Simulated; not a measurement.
# VFe, PBE0: a self-consistent calculation at fixed positions

Program: an electronic-structure code (development build), plane waves with its own PAW datasets. The cell is strained, with displaced atoms. It was generated, and needn't be a real material.

## Input

Lengths are in Å, energies in eV and positions fractional. Keys for the starting density, mixing and convergence are left out.

```yaml
crystal:
  lattice:
    - [2.975351, 0.014317, -0.019519]
    - [0.014317, 3.011946, 0.073253]
    - [-0.019519, 0.073253, 2.848058]
  atoms:
    - { symbol: V, position: [0.488117, 0.48309, 0.478607], spin: 2.0 }
    - { symbol: Fe, position: [0.973004, 0.035703, 0.945398], spin: 4.0 }
kpoints:
  mp_grid: { grid: [6, 6, 6], shift: [0, 0, 0] }
magnetization:
  spin_polarized: true
scf:
  occupations: { method: fermi_dirac, width: 0.0124 }
hamiltonian:
  pseudopotentials: { kind: paw }
  xc: pbe0
basis:
  ecutwfc: 420
```

## Result

- Free energy: -7390.4505 eV per cell, -3695.2252 eV per atom (its zero depends on the PAW datasets)
- Energy extrapolated to zero smearing: -7390.4505 eV per cell
- Valence electrons: 29
- k-points at the start of the run: 112
- Spin: collinear
- Total spin moment of the cell: about 0.9 μB

Electrons near each atom are the smooth valence density's integral over a sphere (radii in Å: V 1.40, Fe 1.40). The spheres may overlap, only waves up to 11 Å⁻¹ are summed, and the values aren't ionic charges. The spin moments are the program's own, from other spheres that don't overlap.

| Atom | Electrons | Spin moment, μB |
|---|---|---|
| V 1 | 12.51 | -1.66 |
| Fe 2 | 15.93 | 3.09 |

Long-wave Fourier components of the smooth valence density, as the integral over the cell of the density times exp(-iG·r), in electrons:

| h k l | d, Å | Re | Im |
|---|---|---|---|
| 0 1 0 | 3.009 | 2.82 | -3.46 |
| 1 0 0 | 2.975 | 2.91 | 1.30 |
| 0 0 1 | 2.845 | 2.47 | 2.66 |
| 1 1 0 | 2.126 | 14.7 | 0.60 |
| 0 1 1 | 2.121 | 14.6 | 2.48 |
| 1 -1 0 | 2.105 | 14.0 | 3.16 |
| 1 0 -1 | 2.071 | 14.3 | -1.83 |
| 1 0 1 | 2.042 | 13.0 | 5.36 |
| 0 1 -1 | 2.018 | 12.8 | -4.66 |
| 1 -1 -1 | 1.730 | 2.46 | 1.14 |
| 1 1 1 | 1.724 | 2.34 | 0.57 |
| 1 1 -1 | 1.683 | 1.81 | -2.87 |
| 1 -1 1 | 1.657 | 0.58 | 4.06 |
| 0 2 0 | 1.504 | 8.97 | -1.80 |

A later search on this cell and these settings reached a lower state, so the state above isn't the ground state.
